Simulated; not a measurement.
# HfCo2Sn, r2SCAN +U with spin-orbit coupling: a self-consistent calculation at fixed positions

Program: an electronic-structure code (development build), plane waves with its own PAW datasets. The cell is strained, with displaced atoms. It was generated, and needn't be a real material.

## Input

Lengths are in Å, energies in eV and positions fractional. Keys for the starting density, mixing and convergence are left out.

```yaml
crystal:
  lattice:
    - [0.004458, 3.115748, 3.211519]
    - [2.936178, -0.014805, 3.230783]
    - [2.975225, 3.174059, -0.053853]
  atoms:
    - { symbol: Hf, position: [0.975654, 0.013111, 0.00542] }
    - { symbol: Co, position: [0.210376, 0.276565, 0.270764], spin: 3, spin_axis: [-0.47395, 0.79574, -0.37704] }
    - { symbol: Co, position: [0.718436, 0.754008, 0.744773], spin: 3, spin_axis: [-0.47395, 0.79574, -0.37704] }
    - { symbol: Sn, position: [0.45946, 0.505317, 0.521481] }
kpoints:
  mp_grid: { grid: [5, 5, 5], shift: [0.0, 0.0, 0.0] }
magnetization:
  noncollinear: true
  spin_orbit: true
scf:
  occupations: { method: fermi_dirac, width: 0.1454 }
hamiltonian:
  pseudopotentials: { kind: paw_fr }
  xc: r2scan
  hubbard:
    projectors: all-electron-ortho-atomic
    sites: [{ species: Co, l: d, u_eff: 1.25 }]
basis:
  ecutwfc: 500
```

## Result

- Free energy: -31996.1826 eV per cell, -7999.0457 eV per atom (its zero depends on the PAW datasets)
- Energy extrapolated to zero smearing: -31996.1503 eV per cell
- Valence electrons: 74
- k-points at the start of the run: 125
- Spin: spinor wavefunctions
- Total spin moment of the cell: about (-1.0, 1.7, -0.8) μB

Electrons near each atom are the smooth valence density's integral over a sphere (radii in Å: Hf 1.40, Co 1.39, Sn 1.40). The spheres may overlap, only waves up to 11 Å⁻¹ are summed, and the values aren't ionic charges. The spin moments are the program's own, under a smooth weight round each atom that overlaps its neighbours', so an atom can show some of a neighbour's spin and they needn't add up to the total.

| Atom | Electrons | Spin moment (x, y, z), μB |
|---|---|---|
| Hf 1 | 24.16 | 0.09, -0.15, 0.07 |
| Co 2 | 16.86 | -0.60, 1.00, -0.48 |
| Co 3 | 16.87 | -0.59, 1.00, -0.47 |
| Sn 4 | 12.58 | 0.00, -0.01, 0.00 |

Eigenvalues of the Hubbard occupation matrices (spin and orbital together):

- Co 2 3d: 0.32 0.37 0.85 0.87 0.88 0.90 0.91 0.91 0.96 0.96
- Co 3 3d: 0.32 0.37 0.85 0.87 0.88 0.90 0.91 0.91 0.96 0.96

Long-wave Fourier components of the smooth valence density, as the integral over the cell of the density times exp(-iG·r), in electrons:

| h k l | d, Å | Re | Im |
|---|---|---|---|
| 0 0 1 | 3.649 | 7.81 | 0.73 |
| 0 1 0 | 3.586 | 7.93 | -1.08 |
| 1 1 1 | 3.570 | 13.4 | 0.17 |
| 1 0 0 | 3.561 | 10.7 | 0.73 |
| 1 1 0 | 3.247 | 0.68 | -0.15 |
| 1 0 1 | 3.151 | 0.79 | -1.37 |
| 0 1 1 | 2.953 | 0.49 | 0.24 |
| 0 1 -1 | 2.288 | 41.4 | -1.06 |
| 2 1 1 | 2.236 | 39.0 | 10.8 |
| 1 0 -1 | 2.197 | 38.4 | 10.3 |
| 1 2 1 | 2.173 | 39.1 | -0.65 |
| 1 1 2 | 2.170 | 39.0 | 0.35 |
| 1 -1 0 | 2.140 | 37.2 | 11.0 |
| 1 1 -1 | 1.956 | 7.65 | -0.42 |

This state isn't known to be the ground state.
